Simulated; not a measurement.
# RbSi4P3, PBE0: a self-consistent calculation at fixed positions

Program: an electronic-structure code (development build), plane waves with its own PAW datasets. The cell is a known structure type with other elements put in, at an estimated volume. It was generated, and needn't be a real material.

## Input

Lengths are in Å, energies in eV and positions fractional. Keys for the starting density, mixing and convergence are left out.

```yaml
crystal:
  lattice:
    - [4.150152, 0.0, 0.0]
    - [0.0, 4.150152, 0.0]
    - [0.0, 0.0, 10.294356]
  atoms:
    - { symbol: Rb, position: [0.0, 0.0, 0.5] }
    - { symbol: Si, position: [0.0, 0.5, 0.15773] }
    - { symbol: Si, position: [0.5, 0.0, 0.15773] }
    - { symbol: Si, position: [0.0, 0.5, 0.84227] }
    - { symbol: Si, position: [0.5, 0.0, 0.84227] }
    - { symbol: P, position: [0.5, 0.5, 0.28642] }
    - { symbol: P, position: [0.5, 0.5, 0.71358] }
    - { symbol: P, position: [0.0, 0.0, 0.0] }
kpoints:
  mp_grid: { grid: [3, 3, 1], shift: [0, 0, 0] }
magnetization:
  spin_polarized: false
scf:
  occupations: { method: fermi_dirac, width: 0.0618 }
hamiltonian:
  pseudopotentials: { kind: paw }
  xc: pbe0
basis:
  ecutwfc: 420
```

## Result

The hybrid ran on the mesh above. Its free energy and density were then corrected to a 4×4×2 mesh, by adding the change that a PBE run showed between the two meshes.

- Free energy: -8081.0063 eV per cell, -1010.1258 eV per atom (its zero depends on the PAW datasets)
- Valence electrons: 40
- k-points at the start of the run: 3
- Spin: not polarised

Electrons near each atom are the smooth valence density's integral over a sphere (radii in Å: Rb 1.40, Si 1.40, P 1.39). The spheres may overlap, only waves up to 11 Å⁻¹ are summed, and the values aren't ionic charges.

| Atom | Electrons |
|---|---|
| Rb 1 | 7.45 |
| Si 2 | 3.19 |
| Si 3 | 3.19 |
| Si 4 | 3.19 |
| Si 5 | 3.19 |
| P 6 | 4.53 |
| P 7 | 4.53 |
| P 8 | 4.47 |

Long-wave Fourier components of the smooth valence density, as its integral over the cell times exp(-iG·r), in electrons:

| h k l | d, Å | Re | Im |
|---|---|---|---|
| 0 0 1 | 10.294 | 2.11 | 0.00 |
| 0 0 2 | 5.147 | -0.46 | 0.00 |
| 0 1 0 | 4.150 | 2.77 | 0.00 |
| 1 0 0 | 4.150 | 2.77 | 0.00 |
| 0 1 1 | 3.849 | -1.41 | 0.00 |
| 0 1 -1 | 3.849 | -1.41 | 0.00 |
| 1 0 1 | 3.849 | -1.41 | 0.00 |
| 1 0 -1 | 3.849 | -1.41 | 0.00 |
| 0 0 3 | 3.432 | -5.33 | 0.00 |
| 0 1 2 | 3.231 | 10.2 | 0.00 |
| 0 1 -2 | 3.231 | 10.2 | 0.00 |
| 1 0 2 | 3.231 | 10.2 | 0.00 |
| 1 0 -2 | 3.231 | 10.2 | 0.00 |
| 1 1 0 | 2.935 | 5.23 | 0.00 |

This state isn't known to be the ground state.
